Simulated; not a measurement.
# Pt2Ge2, PBE: a self-consistent calculation at fixed positions

Program: an electronic-structure code (development build), plane waves with its own PAW datasets. The cell is a known structure type with other elements put in, then strained and with its atoms displaced. It was generated, and needn't be a real material.

## Input

Lengths are in Å, energies in eV and positions fractional. Keys for the starting density, mixing and convergence are left out.

```yaml
crystal:
  lattice:
    - [1.985776, 3.386601, -0.114997]
    - [-1.995646, 3.392299, -0.101748]
    - [-0.016012, -0.151224, 4.646842]
  atoms:
    - { symbol: Pt, position: [0.08107, 0.997693, 0.996621] }
    - { symbol: Pt, position: [0.984419, 0.982518, 0.474246] }
    - { symbol: Ge, position: [0.408926, 0.288707, 0.24241] }
    - { symbol: Ge, position: [0.618065, 0.667828, 0.740718] }
kpoints:
  mp_grid: { grid: [5, 5, 4], shift: [0.5, 0.0, 0.0] }
magnetization:
  spin_polarized: false
scf:
  occupations: { method: fermi_dirac }
  lower_state_search: "off"
hamiltonian:
  pseudopotentials: { kind: paw }
  xc: pbe
basis:
  ecutwfc: 420
```

## Result

- Free energy: -33634.4969 eV per cell, -8408.6242 eV per atom (its zero depends on the PAW datasets)
- Energy extrapolated to zero smearing: -33634.4755 eV per cell
- Valence electrons: 64
- k-points at the start of the run: 51
- Spin: not polarised

Electrons near each atom are the smooth valence density's integral over a sphere (radii in Å: Pt 1.40, Ge 1.40). The spheres may overlap, only waves up to 11 Å⁻¹ are summed, and the values aren't ionic charges.

| Atom | Electrons |
|---|---|
| Pt 1 | 17.77 |
| Pt 2 | 17.79 |
| Ge 3 | 13.56 |
| Ge 4 | 13.37 |

Long-wave Fourier components of the smooth valence density, as its integral over the cell times exp(-iG·r), in electrons:

| h k l | d, Å | Re | Im |
|---|---|---|---|
| 0 0 1 | 4.640 | 0.05 | -2.02 |
| 0 1 0 | 3.437 | 16.6 | 0.46 |
| 1 0 0 | 3.427 | 6.34 | -3.35 |
| 1 1 0 | 3.384 | 16.7 | -3.54 |
| 1 1 -1 | 2.822 | -19.2 | -5.56 |
| 1 0 -1 | 2.809 | 9.85 | -6.16 |
| 0 1 -1 | 2.797 | 17.1 | 1.91 |
| 0 1 1 | 2.727 | -16.2 | -5.48 |
| 1 0 1 | 2.707 | -11.8 | -6.85 |
| 1 1 1 | 2.654 | 16.7 | -6.11 |
| 0 0 2 | 2.320 | -0.59 | 1.20 |
| 1 -1 0 | 1.991 | 23.8 | -5.94 |
| 1 1 -2 | 1.974 | 15.6 | -4.21 |
| 1 2 0 | 1.966 | 25.3 | 1.76 |

This state isn't known to be the ground state.
